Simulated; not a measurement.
# S7P2Hg2, PBE: a self-consistent calculation at fixed positions

Program: an electronic-structure code (development build), plane waves with its own PAW datasets. The cell is strained, with displaced atoms. It was generated, and needn't be a real material.

## Input

Lengths are in Å, energies in eV and positions fractional. Keys for the starting density, mixing and convergence are left out.

```yaml
crystal:
  lattice:
    - [-0.056475, 5.84843, 0.100919]
    - [5.439172, -2.976973, 0.077471]
    - [1.746687, -0.155597, -7.771833]
  atoms:
    - { symbol: S, position: [0.806525, 0.058073, 0.776937] }
    - { symbol: S, position: [0.72625, 0.938199, 0.257435] }
    - { symbol: S, position: [0.644039, 0.500649, 0.671423] }
    - { symbol: S, position: [0.111471, 0.457523, 0.359361] }
    - { symbol: P, position: [0.94753, 0.829318, 0.696765] }
    - { symbol: P, position: [0.134841, 0.212473, 0.289366] }
    - { symbol: Hg, position: [0.218611, 0.406098, 0.759624] }
    - { symbol: Hg, position: [0.811564, 0.570096, 0.182954] }
    - { symbol: S, position: [0.094316, 0.738686, 0.887651] }
    - { symbol: S, position: [0.379964, 0.262373, 0.104406] }
    - { symbol: S, position: [0.237293, 0.006198, 0.513775] }
kpoints:
  mp_grid: { grid: [4, 4, 3], shift: [0.5, 0.5, 0.0] }
magnetization:
  spin_polarized: false
scf:
  occupations: { method: fermi_dirac }
  lower_state_search: "off"
hamiltonian:
  pseudopotentials: { kind: paw }
  xc: pbe
basis:
  ecutwfc: 420
```

## Result

- Free energy: -35451.7286 eV per cell, -3222.8844 eV per atom (its zero depends on the PAW datasets)
- Energy extrapolated to zero smearing: -35451.7282 eV per cell
- Valence electrons: 92
- k-points at the start of the run: 24
- Spin: not polarised

Electrons near each atom are the smooth valence density's integral over a sphere (radii in Å: S 1.32, P 1.39, Hg 1.40). The spheres may overlap, only waves up to 11 Å⁻¹ are summed, and the values aren't ionic charges.

| Atom | Electrons |
|---|---|
| S 1 | 5.42 |
| S 2 | 5.22 |
| S 3 | 5.58 |
| S 4 | 5.80 |
| P 5 | 6.03 |
| P 6 | 5.86 |
| Hg 7 | 18.68 |
| Hg 8 | 18.57 |
| S 9 | 5.69 |
| S 10 | 5.53 |
| S 11 | 5.54 |

Long-wave Fourier components of the smooth valence density, as the integral over the cell of the density times exp(-iG·r), in electrons:

| h k l | d, Å | Re | Im |
|---|---|---|---|
| 0 0 1 | 7.807 | 3.99 | 2.64 |
| 0 1 0 | 5.307 | -23.3 | -3.75 |
| 1 -1 0 | 5.145 | 15.1 | -3.78 |
| 1 0 0 | 5.095 | 17.3 | -2.88 |
| 0 1 1 | 4.853 | -0.49 | 2.98 |
| 1 -1 -1 | 4.569 | 19.1 | -10.5 |
| 1 0 1 | 4.396 | 21.8 | 5.69 |
| 1 0 -1 | 4.149 | -20.1 | 5.88 |
| 1 -1 1 | 4.067 | -19.3 | -1.61 |
| 0 1 -1 | 4.037 | -13.2 | 2.07 |
| 0 0 2 | 3.904 | -33.6 | -8.09 |
| 0 1 2 | 3.487 | 20.4 | 11.7 |
| 1 -1 -2 | 3.318 | 9.59 | -4.57 |
| 1 0 2 | 3.197 | 5.08 | 0.24 |

This state isn't known to be the ground state.
